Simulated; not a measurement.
# Pt3InN, r2SCAN: a self-consistent calculation at fixed positions

Program: an electronic-structure code (development build), plane waves with its own PAW datasets. The cell is a known structure type with other elements put in, at an estimated volume. It was generated, and needn't be a real material.

## Input

Lengths are in Å, energies in eV and positions fractional. Keys for the starting density, mixing and convergence are left out.

```yaml
crystal:
  lattice:
    - [4.453009, 0.0, 0.0]
    - [0.0, 4.453009, 0.0]
    - [0.0, 0.0, 4.453009]
  atoms:
    - { symbol: Pt, position: [0.0, 0.5, 0.5] }
    - { symbol: Pt, position: [0.5, 0.0, 0.5] }
    - { symbol: Pt, position: [0.5, 0.5, 0.0] }
    - { symbol: In, position: [0.5, 0.5, 0.5] }
    - { symbol: "N", position: [0.0, 0.0, 0.0] }
kpoints:
  mp_grid: { grid: [4, 4, 4], shift: [0.0, 0.0, 0.0] }
magnetization:
  spin_polarized: false
scf:
  occupations: { method: tetrahedron }
  lower_state_search: "off"
hamiltonian:
  pseudopotentials: { kind: paw }
  xc: r2scan
basis:
  ecutwfc: 500
```

## Result

- Free energy: -43591.0660 eV per cell, -8718.2132 eV per atom (its zero depends on the PAW datasets)
- Valence electrons: 72
- k-points at the start of the run: 10
- Spin: not polarised

Electrons near each atom are the smooth valence density's integral over a sphere (radii in Å: Pt 1.40, In 1.40, N 1.02). The spheres may overlap, only waves up to 11 Å⁻¹ are summed, and the values aren't ionic charges.

| Atom | Electrons |
|---|---|
| Pt 1 | 17.25 |
| Pt 2 | 17.25 |
| Pt 3 | 17.25 |
| In 4 | 13.69 |
| N 5 | 4.08 |

Long-wave Fourier components of the smooth valence density, as its integral over the cell times exp(-iG·r), in electrons:

| h k l | d, Å | Re | Im |
|---|---|---|---|
| 0 0 1 | 4.453 | -19.8 | 0.00 |
| 0 1 0 | 4.453 | -19.8 | 0.00 |
| 1 0 0 | 4.453 | -19.8 | 0.00 |
| 0 1 1 | 3.149 | -0.17 | 0.00 |
| 0 1 -1 | 3.149 | -0.17 | 0.00 |
| 1 0 1 | 3.149 | -0.17 | 0.00 |
| 1 0 -1 | 3.149 | -0.17 | 0.00 |
| 1 1 0 | 3.149 | -0.17 | 0.00 |
| 1 -1 0 | 3.149 | -0.17 | 0.00 |
| 1 1 1 | 2.571 | 24.0 | 0.00 |
| 1 1 -1 | 2.571 | 24.0 | 0.00 |
| 1 -1 1 | 2.571 | 24.0 | 0.00 |
| 1 -1 -1 | 2.571 | 24.0 | 0.00 |
| 0 0 2 | 2.227 | 30.8 | 0.00 |

This state isn't known to be the ground state.
